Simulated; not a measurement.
# LiCs2F6Ga, a composed functional: a self-consistent calculation at fixed positions

Program: an electronic-structure code (development build), plane waves with its own PAW datasets. The cell is strained, with displaced atoms. It was generated, and needn't be a real material.

## Input

Lengths are in Å, energies in eV and positions fractional. Keys for the starting density, mixing and convergence are left out.

```yaml
crystal:
  lattice:
    - [3.23084, 5.672974, -0.20576]
    - [-3.175423, 5.640979, -0.128478]
    - [-0.062899, -0.157058, 5.142292]
  atoms:
    - { symbol: Li, position: [0.053668, 0.950131, 0.536976] }
    - { symbol: Cs, position: [0.307709, 0.337231, 0.232614] }
    - { symbol: Cs, position: [0.647243, 0.657744, 0.6905] }
    - { symbol: F, position: [0.168156, 0.135148, 0.741505] }
    - { symbol: F, position: [0.742541, 0.096946, 0.730142] }
    - { symbol: F, position: [0.180177, 0.720047, 0.725346] }
    - { symbol: F, position: [0.24786, 0.859956, 0.233853] }
    - { symbol: F, position: [0.877374, 0.89277, 0.238465] }
    - { symbol: F, position: [0.866662, 0.300287, 0.235926] }
    - { symbol: Ga, position: [0.062509, 0.964815, 0.019403] }
kpoints:
  mp_grid: { grid: [3, 3, 4], shift: [0.5, 0.5, 0.5] }
magnetization:
  spin_polarized: false
scf:
  occupations: { method: fermi_dirac }
  lower_state_search: "off"
hamiltonian:
  pseudopotentials: { kind: paw }
  xc: { exchange: { rpbe: 0.62, rpw86: 0.38 }, correlation: lda }
basis:
  ecutwfc: 420
```

## Result

- Free energy: -20500.3411 eV per cell, -2050.0341 eV per atom (its zero depends on the PAW datasets)
- Energy extrapolated to zero smearing: -20500.3411 eV per cell
- Valence electrons: 76
- k-points at the start of the run: 18
- Spin: not polarised

Electrons near each atom are the smooth valence density's integral over a sphere (radii in Å: Li 1.40, Cs 1.40, F 0.96, Ga 1.40). The spheres may overlap, only waves up to 11 Å⁻¹ are summed, and the values aren't ionic charges.

| Atom | Electrons |
|---|---|
| Li 1 | 4.80 |
| Cs 2 | 6.70 |
| Cs 3 | 6.70 |
| F 4 | 6.70 |
| F 5 | 6.67 |
| F 6 | 6.77 |
| F 7 | 7.04 |
| F 8 | 6.74 |
| F 9 | 6.69 |
| Ga 10 | 14.06 |

Long-wave Fourier components of the smooth valence density, as its integral over the cell times exp(-iG·r), in electrons:

| h k l | d, Å | Re | Im |
|---|---|---|---|
| 1 1 0 | 5.649 | 23.5 | -2.92 |
| 1 0 0 | 5.593 | 21.7 | -7.90 |
| 0 1 0 | 5.551 | 22.4 | 3.56 |
| 0 0 1 | 5.134 | 6.51 | -1.11 |
| 1 1 -1 | 3.918 | 6.29 | 0.79 |
| 1 0 -1 | 3.881 | 8.44 | 0.57 |
| 0 1 -1 | 3.786 | 10.4 | -0.82 |
| 0 1 1 | 3.753 | 5.93 | 0.32 |
| 1 1 1 | 3.691 | 8.46 | -2.89 |
| 1 0 1 | 3.691 | 8.01 | -9.06 |
| 2 1 0 | 3.259 | 9.29 | -5.66 |
| 1 2 0 | 3.234 | 10.6 | 11.1 |
| 1 -1 0 | 3.202 | 8.44 | -4.48 |
| 2 1 -1 | 2.835 | 5.50 | 0.35 |

This state isn't known to be the ground state.
